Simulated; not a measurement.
# K2Se4Nb2, a composed functional: a self-consistent calculation at fixed positions

Program: an electronic-structure code (development build), plane waves with its own PAW datasets. The cell is strained, with displaced atoms. It was generated, and needn't be a real material.

## Input

Lengths are in Å, energies in eV and positions fractional. Keys for the starting density, mixing and convergence are left out.

```yaml
crystal:
  lattice:
    - [3.406098, 0.010055, -0.01651]
    - [-1.694341, 2.951048, 0.000886]
    - [-0.080841, -0.041662, 16.543826]
  atoms:
    - { symbol: K, position: [0.967932, 0.996233, 0.998365] }
    - { symbol: K, position: [0.908525, 0.933279, 0.500824] }
    - { symbol: Se, position: [0.352526, 0.660511, 0.164285] }
    - { symbol: Se, position: [0.657918, 0.309821, 0.661298] }
    - { symbol: Se, position: [0.338386, 0.667874, 0.345134] }
    - { symbol: Se, position: [0.669195, 0.330543, 0.850246] }
    - { symbol: Nb, position: [0.023225, 0.003927, 0.250209] }
    - { symbol: Nb, position: [0.046016, 0.04608, 0.755448] }
kpoints:
  mp_grid: { grid: [6, 6, 1], shift: [0.0, 0.5, 0.0] }
magnetization:
  spin_polarized: false
scf:
  occupations: { method: methfessel_paxton, width: 0.0262 }
  lower_state_search: "off"
hamiltonian:
  pseudopotentials: { kind: paw }
  xc: { exchange: rpw86, correlation: lda }
basis:
  ecutwfc: 420
```

## Result

- Free energy: -34594.9630 eV per cell, -4324.3704 eV per atom (its zero depends on the PAW datasets)
- Energy extrapolated to zero smearing: -34594.9630 eV per cell
- Valence electrons: 108
- k-points at the start of the run: 18
- Spin: not polarised

Electrons near each atom are the smooth valence density's integral over a sphere (radii in Å: K 1.40, Se 1.40, Nb 1.40). The spheres may overlap, only waves up to 11 Å⁻¹ are summed, and the values aren't ionic charges.

| Atom | Electrons |
|---|---|
| K 1 | 7.92 |
| K 2 | 7.92 |
| Se 3 | 15.55 |
| Se 4 | 15.43 |
| Se 5 | 15.42 |
| Se 6 | 15.45 |
| Nb 7 | 11.85 |
| Nb 8 | 11.73 |

Long-wave Fourier components of the smooth valence density, as its integral over the cell times exp(-iG·r), in electrons:

| h k l | d, Å | Re | Im |
|---|---|---|---|
| 0 0 1 | 16.543 | 0.58 | -0.32 |
| 0 0 2 | 8.271 | -31.5 | 2.50 |
| 0 0 3 | 5.514 | -0.71 | 2.49 |
| 0 0 4 | 4.136 | -4.73 | 3.53 |
| 0 0 5 | 3.309 | 0.39 | -0.26 |
| 1 0 0 | 2.959 | -1.25 | 1.49 |
| 0 1 0 | 2.956 | 2.37 | -0.89 |
| 1 -1 0 | 2.944 | 2.16 | 2.45 |
| 1 0 -1 | 2.918 | 30.2 | -1.10 |
| 0 1 -1 | 2.912 | -33.7 | -4.34 |
| 0 1 1 | 2.907 | 33.1 | -1.27 |
| 1 0 1 | 2.907 | -28.5 | 0.59 |
| 1 -1 -1 | 2.901 | -29.3 | 1.44 |
| 1 -1 1 | 2.895 | 31.4 | -3.00 |

This state isn't known to be the ground state.
